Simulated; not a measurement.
# IrO6Ba2Sr, r2SCAN: a self-consistent calculation at fixed positions

Program: an electronic-structure code (development build), plane waves with its own PAW datasets. The cell is strained, with displaced atoms. It was generated, and needn't be a real material.

## Input

Lengths are in Å, energies in eV and positions fractional. Keys for the starting density, mixing and convergence are left out.

```yaml
crystal:
  lattice:
    - [6.057637, -0.003465, 0.007213]
    - [2.981746, 5.267684, 0.004076]
    - [2.989691, 1.738133, 4.979807]
  atoms:
    - { symbol: Ir, position: [0.499253, 0.505016, 0.499886] }
    - { symbol: O, position: [0.716897, 0.730313, 0.274011] }
    - { symbol: O, position: [0.266621, 0.73092, 0.721571] }
    - { symbol: O, position: [0.718525, 0.260241, 0.724153] }
    - { symbol: O, position: [0.27684, 0.271462, 0.729064] }
    - { symbol: O, position: [0.282399, 0.730846, 0.270775] }
    - { symbol: O, position: [0.724525, 0.280852, 0.276505] }
    - { symbol: Ba, position: [0.248802, 0.263382, 0.238817] }
    - { symbol: Ba, position: [0.749292, 0.754317, 0.749209] }
    - { symbol: Sr, position: [0.003058, 0.997016, 0.998288] }
kpoints:
  mp_grid: { grid: [4, 4, 4], shift: [0.0, 0.0, 0.5] }
magnetization:
  spin_polarized: false
scf:
  occupations: { method: gaussian, width: 0.0206 }
  lower_state_search: "off"
hamiltonian:
  pseudopotentials: { kind: paw }
  xc: r2scan
total_charge: 2
basis:
  ecutwfc: 500
```

## Result

- Free energy: -30869.4453 eV per cell, -3086.9445 eV per atom (its zero depends on the PAW datasets)
- Energy extrapolated to zero smearing: -30869.4445 eV per cell
- Valence electrons: 81
- k-points at the start of the run: 32
- Spin: not polarised

Electrons near each atom are the smooth valence density's integral over a sphere (radii in Å: Ir 1.40, O 0.95, Ba 1.40, Sr 1.40). The spheres may overlap, only waves up to 11 Å⁻¹ are summed, and the values aren't ionic charges.

| Atom | Electrons |
|---|---|
| Ir 1 | 16.66 |
| O 2 | 5.62 |
| O 3 | 5.62 |
| O 4 | 5.61 |
| O 5 | 5.60 |
| O 6 | 5.62 |
| O 7 | 5.61 |
| Ba 8 | 7.22 |
| Ba 9 | 7.22 |
| Sr 10 | 8.20 |

Long-wave Fourier components of the smooth valence density, as its integral over the cell times exp(-iG·r), in electrons:

| h k l | d, Å | Re | Im |
|---|---|---|---|
| 0 0 1 | 4.976 | -10.7 | 0.08 |
| 1 0 0 | 4.975 | -11.8 | -0.29 |
| 0 1 0 | 4.974 | -10.6 | 0.59 |
| 1 1 1 | 4.929 | -13.0 | 0.27 |
| 1 0 1 | 4.304 | 18.9 | -0.14 |
| 0 1 1 | 4.298 | 18.8 | 0.63 |
| 1 1 0 | 4.293 | 18.8 | 0.25 |
| 1 -1 0 | 3.051 | 13.2 | 0.54 |
| 0 1 -1 | 3.050 | 13.0 | -1.46 |
| 1 0 -1 | 3.048 | 13.3 | -0.94 |
| 1 1 2 | 3.031 | 13.6 | -0.52 |
| 2 1 1 | 3.029 | 13.7 | -0.58 |
| 1 2 1 | 3.026 | 13.0 | 0.09 |
| 1 -1 1 | 2.603 | -2.16 | -0.50 |

This state isn't known to be the ground state.
